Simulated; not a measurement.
# PbK2F2O8, a composed functional: a self-consistent calculation at fixed positions

Program: an electronic-structure code (development build), plane waves with its own PAW datasets. The cell is a known structure type with other elements put in, then strained and with its atoms displaced. It was generated, and needn't be a real material.

## Input

Lengths are in Å, energies in eV and positions fractional. Keys for the starting density, mixing and convergence are left out.

```yaml
crystal:
  lattice:
    - [1.956889, -5.018515, -0.010938]
    - [0.019268, 2.885716, -4.570793]
    - [5.527666, 5.028625, -0.014153]
  atoms:
    - { symbol: Pb, position: [0.993803, 0.986722, 0.009763] }
    - { symbol: K, position: [0.153166, 0.73809, 0.618582] }
    - { symbol: K, position: [0.836181, 0.203117, 0.41215] }
    - { symbol: F, position: [0.419627, 0.589187, 0.211252] }
    - { symbol: F, position: [0.615921, 0.394068, 0.824324] }
    - { symbol: O, position: [0.325963, 0.693874, 0.974287] }
    - { symbol: O, position: [0.660443, 0.314885, 0.970911] }
    - { symbol: O, position: [0.291166, 0.253035, 0.322009] }
    - { symbol: O, position: [0.743859, 0.715712, 0.321131] }
    - { symbol: O, position: [0.252276, 0.721574, 0.308678] }
    - { symbol: O, position: [0.710353, 0.746992, 0.69154] }
    - { symbol: O, position: [0.740522, 0.303838, 0.675592] }
    - { symbol: O, position: [0.261345, 0.288445, 0.676781] }
kpoints:
  mp_grid: { grid: [4, 4, 3], shift: [0.5, 0.5, 0.0] }
magnetization:
  spin_polarized: false
scf:
  occupations: { method: fermi_dirac, width: 0.1202 }
  lower_state_search: "off"
hamiltonian:
  pseudopotentials: { kind: paw }
  xc:
    exchange: { pbe: { weight: 1.0, kappa: 0.845, mu: 0.1225 } }
    correlation: lyp
basis:
  ecutwfc: 420
```

## Result

- Free energy: -20790.4076 eV per cell, -1599.2621 eV per atom (its zero depends on the PAW datasets)
- Energy extrapolated to zero smearing: -20790.1464 eV per cell
- Valence electrons: 94
- k-points at the start of the run: 24
- Spin: not polarised

Electrons near each atom are the smooth valence density's integral over a sphere (radii in Å: Pb 1.40, K 1.40, F 0.96, O 0.95). The spheres may overlap, only waves up to 11 Å⁻¹ are summed, and the values aren't ionic charges.

| Atom | Electrons |
|---|---|
| Pb 1 | 11.69 |
| K 2 | 8.01 |
| K 3 | 7.97 |
| F 4 | 6.61 |
| F 5 | 7.88 |
| O 6 | 5.38 |
| O 7 | 7.06 |
| O 8 | 5.36 |
| O 9 | 5.41 |
| O 10 | 5.32 |
| O 11 | 5.35 |
| O 12 | 5.35 |
| O 13 | 5.33 |

Long-wave Fourier components of the smooth valence density, as its integral over the cell times exp(-iG·r), in electrons:

| h k l | d, Å | Re | Im |
|---|---|---|---|
| 0 0 1 | 6.790 | 0.85 | 1.84 |
| 0 1 0 | 4.573 | -7.20 | 1.17 |
| 1 0 0 | 4.567 | -0.92 | 1.29 |
| 1 -1 -1 | 4.548 | -5.70 | 1.30 |
| 0 1 1 | 4.275 | 11.1 | -1.02 |
| 1 0 -1 | 4.248 | 6.45 | 0.14 |
| 1 -1 0 | 4.238 | 7.55 | -0.81 |
| 1 0 1 | 3.454 | -11.0 | 0.21 |
| 0 1 -1 | 3.444 | -3.97 | 3.69 |
| 1 -1 -2 | 3.442 | -8.65 | 1.55 |
| 0 0 2 | 3.395 | -6.39 | 3.02 |
| 0 1 2 | 3.086 | 20.9 | -3.57 |
| 1 0 -2 | 3.068 | 19.1 | 5.54 |
| 1 -1 1 | 3.066 | 17.2 | -5.98 |

This state isn't known to be the ground state.
